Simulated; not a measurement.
# Eu2Se7K2P2, r2SCAN: a self-consistent calculation at fixed positions

Program: an electronic-structure code (development build), plane waves with its own PAW datasets. The cell is a crystal's, with a point defect. It was generated, and needn't be a real material.

## Input

Lengths are in Å, energies in eV and positions fractional. Keys for the starting density, mixing and convergence are left out.

```yaml
crystal:
  lattice:
    - [6.813196, -0.081426, 0.002095]
    - [-0.082677, 6.739515, 0.054895]
    - [-2.729935, 0.100696, 8.73454]
  atoms:
    - { symbol: Eu, position: [0.726542, 0.249798, 0.538947] }
    - { symbol: Eu, position: [0.272093, 0.761267, 0.459574] }
    - { symbol: Se, position: [0.100246, 0.248703, 0.834563] }
    - { symbol: Se, position: [0.896063, 0.743775, 0.158695] }
    - { symbol: Se, position: [0.128599, 0.245266, 0.45707] }
    - { symbol: Se, position: [0.874473, 0.742437, 0.547781] }
    - { symbol: Se, position: [0.493848, 0.003988, 0.262475] }
    - { symbol: Se, position: [0.512876, 0.492005, 0.738518] }
    - { symbol: Se, position: [0.502312, 0.489449, 0.26137] }
    - { symbol: K, position: [0.770475, 0.244953, 0.062569] }
    - { symbol: K, position: [0.222255, 0.738007, 0.93307] }
    - { symbol: P, position: [0.306301, 0.264464, 0.693874] }
    - { symbol: P, position: [0.711474, 0.739068, 0.305334] }
kpoints:
  mp_grid: { grid: [3, 3, 2], shift: [0.0, 0.0, 0.5] }
magnetization:
  spin_polarized: false
scf:
  occupations: { method: cold, width: 0.0974 }
hamiltonian:
  pseudopotentials: { kind: paw }
  xc: r2scan
basis:
  ecutwfc: 500
```

## Result

- Free energy: -60508.5821 eV per cell, -4654.5063 eV per atom (its zero depends on the PAW datasets)
- Energy extrapolated to zero smearing: -60508.5651 eV per cell
- Valence electrons: 174
- k-points at the start of the run: 9
- Spin: not polarised

Electrons near each atom are the smooth valence density's integral over a sphere (radii in Å: Eu 1.40, Se 1.40, K 1.40, P 1.39). The spheres may overlap, only waves up to 11 Å⁻¹ are summed, and the values aren't ionic charges.

| Atom | Electrons |
|---|---|
| Eu 1 | 14.69 |
| Eu 2 | 14.67 |
| Se 3 | 15.19 |
| Se 4 | 15.26 |
| Se 5 | 15.22 |
| Se 6 | 15.20 |
| Se 7 | 15.13 |
| Se 8 | 15.38 |
| Se 9 | 15.24 |
| K 10 | 7.80 |
| K 11 | 7.80 |
| P 12 | 5.31 |
| P 13 | 5.31 |

Long-wave Fourier components of the smooth valence density, as its integral over the cell times exp(-iG·r), in electrons:

| h k l | d, Å | Re | Im |
|---|---|---|---|
| 0 0 1 | 8.735 | -34.7 | -14.4 |
| 0 1 0 | 6.737 | -15.3 | -2.32 |
| 1 0 0 | 6.503 | -4.15 | 0.96 |
| 1 0 -1 | 6.170 | -10.4 | -14.3 |
| 0 1 1 | 5.376 | 23.1 | -13.6 |
| 0 1 -1 | 5.294 | -23.2 | 15.1 |
| 1 -1 0 | 4.722 | 15.6 | -5.84 |
| 1 1 0 | 4.637 | 10.1 | -0.51 |
| 1 -1 -1 | 4.617 | 10.3 | -11.7 |
| 1 0 1 | 4.601 | 13.7 | 14.7 |
| 1 1 -1 | 4.486 | -11.0 | -11.2 |
| 0 0 2 | 4.367 | -2.58 | 1.33 |
| 1 0 -2 | 4.260 | 2.64 | 2.00 |
| 1 -1 1 | 3.808 | -10.6 | 14.6 |

This state isn't known to be the ground state.
